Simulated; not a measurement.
# P6Fe10, PBE: a self-consistent calculation at fixed positions

Program: an electronic-structure code (development build), plane waves with its own PAW datasets. The cell is a known structure type with other elements put in, then strained and with its atoms displaced. It was generated, and needn't be a real material.

## Input

Lengths are in Å, energies in eV and positions fractional. Keys for the starting density, mixing and convergence are left out.

```yaml
crystal:
  lattice:
    - [0.004559, 5.923029, 0.017355]
    - [5.920929, 0.004559, -0.009326]
    - [2.971532, 2.947439, -5.591896]
  atoms:
    - { symbol: P, position: [0.888699, 0.38987, 0.991919] }
    - { symbol: P, position: [0.394809, 0.129443, 0.998679] }
    - { symbol: P, position: [0.090638, 0.612176, 0.029907] }
    - { symbol: P, position: [0.624526, 0.863075, 0.014617] }
    - { symbol: P, position: [0.22666, 0.239981, 0.531776] }
    - { symbol: P, position: [0.74136, 0.743908, 0.505375] }
    - { symbol: Fe, position: [0.98712, 0.017483, 0.001971] }
    - { symbol: Fe, position: [0.512274, 0.494494, 0.009623] }
    - { symbol: Fe, position: [0.793891, 0.312004, 0.710774] }
    - { symbol: Fe, position: [0.32621, 0.502282, 0.716971] }
    - { symbol: Fe, position: [0.4653, 0.960629, 0.721683] }
    - { symbol: Fe, position: [0.968468, 0.835065, 0.716198] }
    - { symbol: Fe, position: [0.672563, 0.527776, 0.259693] }
    - { symbol: Fe, position: [0.181134, 0.673879, 0.276051] }
    - { symbol: Fe, position: [0.003877, 0.208394, 0.286461] }
    - { symbol: Fe, position: [0.539884, 0.018531, 0.26536] }
kpoints:
  mp_grid: { grid: [4, 4, 3], shift: [0.0, 0.5, 0.5] }
magnetization:
  spin_polarized: false
scf:
  occupations: { method: fermi_dirac }
  lower_state_search: "off"
hamiltonian:
  pseudopotentials: { kind: paw }
  xc: pbe
basis:
  ecutwfc: 420
```

## Result

- Free energy: -49338.2640 eV per cell, -3083.6415 eV per atom (its zero depends on the PAW datasets)
- Energy extrapolated to zero smearing: -49337.7875 eV per cell
- Valence electrons: 190
- k-points at the start of the run: 24
- Spin: not polarised

Electrons near each atom are the smooth valence density's integral over a sphere (radii in Å: P 1.39, Fe 1.40). The spheres may overlap, only waves up to 11 Å⁻¹ are summed, and the values aren't ionic charges.

| Atom | Electrons |
|---|---|
| P 1 | 5.81 |
| P 2 | 5.49 |
| P 3 | 5.86 |
| P 4 | 5.86 |
| P 5 | 4.68 |
| P 6 | 4.72 |
| Fe 7 | 16.17 |
| Fe 8 | 16.23 |
| Fe 9 | 15.95 |
| Fe 10 | 15.87 |
| Fe 11 | 15.76 |
| Fe 12 | 15.93 |
| Fe 13 | 16.29 |
| Fe 14 | 15.94 |
| Fe 15 | 15.93 |
| Fe 16 | 16.07 |

Long-wave Fourier components of the smooth valence density, as its integral over the cell times exp(-iG·r), in electrons:

| h k l | d, Å | Re | Im |
|---|---|---|---|
| 0 0 1 | 5.596 | 16.3 | -1.66 |
| 1 0 0 | 5.248 | -2.15 | 6.63 |
| 0 1 1 | 5.240 | -2.36 | 4.22 |
| 0 1 0 | 5.227 | -2.03 | 0.56 |
| 1 0 1 | 5.222 | 0.29 | 1.67 |
| 1 1 1 | 4.191 | 2.08 | 4.44 |
| 1 -1 0 | 4.184 | 0.01 | 6.49 |
| 1 -1 -1 | 3.361 | 16.4 | -4.68 |
| 1 1 0 | 3.357 | 25.9 | -1.64 |
| 1 1 2 | 3.351 | 12.5 | -4.33 |
| 1 -1 1 | 3.341 | 22.8 | 0.82 |
| 1 0 -1 | 3.165 | -4.32 | 3.77 |
| 0 1 2 | 3.161 | 2.75 | -2.33 |
| 0 1 -1 | 3.152 | 1.22 | -5.13 |

This state isn't known to be the ground state.
